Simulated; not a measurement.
# Hf2LiN2, PBE: a self-consistent calculation at fixed positions

Program: an electronic-structure code (development build), plane waves with its own PAW datasets. The cell is a known structure type with other elements put in, then strained and with its atoms displaced. It was generated, and needn't be a real material.

## Input

Lengths are in Å, energies in eV and positions fractional. Keys for the starting density, mixing and convergence are left out.

```yaml
crystal:
  lattice:
    - [0.002409, 3.433547, -0.002048]
    - [3.3925, 0.002409, -0.018662]
    - [1.727116, 1.721233, -5.428397]
  atoms:
    - { symbol: Hf, position: [0.309423, 0.3472, 0.313134] }
    - { symbol: Hf, position: [0.649497, 0.62503, 0.686421] }
    - { symbol: Li, position: [0.03148, 0.028598, 0.98304] }
    - { symbol: "N", position: [0.263323, 0.744201, 0.517927] }
    - { symbol: "N", position: [0.760224, 0.274827, 0.487007] }
kpoints:
  mp_grid: { grid: [6, 6, 4], shift: [0.0, 0.0, 0.5] }
magnetization:
  spin_polarized: false
scf:
  occupations: { method: fermi_dirac }
  lower_state_search: "off"
hamiltonian:
  pseudopotentials: { kind: paw }
  xc: pbe
basis:
  ecutwfc: 420
```

## Result

- Free energy: -32417.0424 eV per cell, -6483.4085 eV per atom (its zero depends on the PAW datasets)
- Energy extrapolated to zero smearing: -32417.0252 eV per cell
- Valence electrons: 65
- k-points at the start of the run: 72
- Spin: not polarised

Electrons near each atom are the smooth valence density's integral over a sphere (radii in Å: Hf 1.40, Li 1.40, N 1.02). The spheres may overlap, only waves up to 11 Å⁻¹ are summed, and the values aren't ionic charges.

| Atom | Electrons |
|---|---|
| Hf 1 | 24.97 |
| Hf 2 | 25.14 |
| Li 3 | 2.93 |
| N 4 | 5.44 |
| N 5 | 5.50 |

Long-wave Fourier components of the smooth valence density, as its integral over the cell times exp(-iG·r), in electrons:

| h k l | d, Å | Re | Im |
|---|---|---|---|
| 0 0 1 | 5.418 | -23.9 | 0.38 |
| 1 0 1 | 3.274 | -20.0 | -3.25 |
| 1 0 0 | 3.272 | -15.8 | -2.66 |
| 0 1 1 | 3.248 | -14.8 | -1.65 |
| 0 1 0 | 3.227 | -22.2 | -2.34 |
| 0 0 2 | 2.709 | -14.2 | 0.10 |
| 1 0 2 | 2.490 | 29.5 | 3.97 |
| 1 0 -1 | 2.487 | 31.0 | 3.35 |
| 0 1 2 | 2.486 | 32.4 | 2.70 |
| 0 1 -1 | 2.459 | 31.4 | 1.95 |
| 1 1 1 | 2.415 | 24.7 | 6.85 |
| 1 -1 0 | 2.412 | 24.8 | 1.26 |
| 1 1 2 | 2.213 | -4.46 | -3.55 |
| 1 -1 -1 | 2.209 | -8.58 | -0.81 |

This state isn't known to be the ground state.
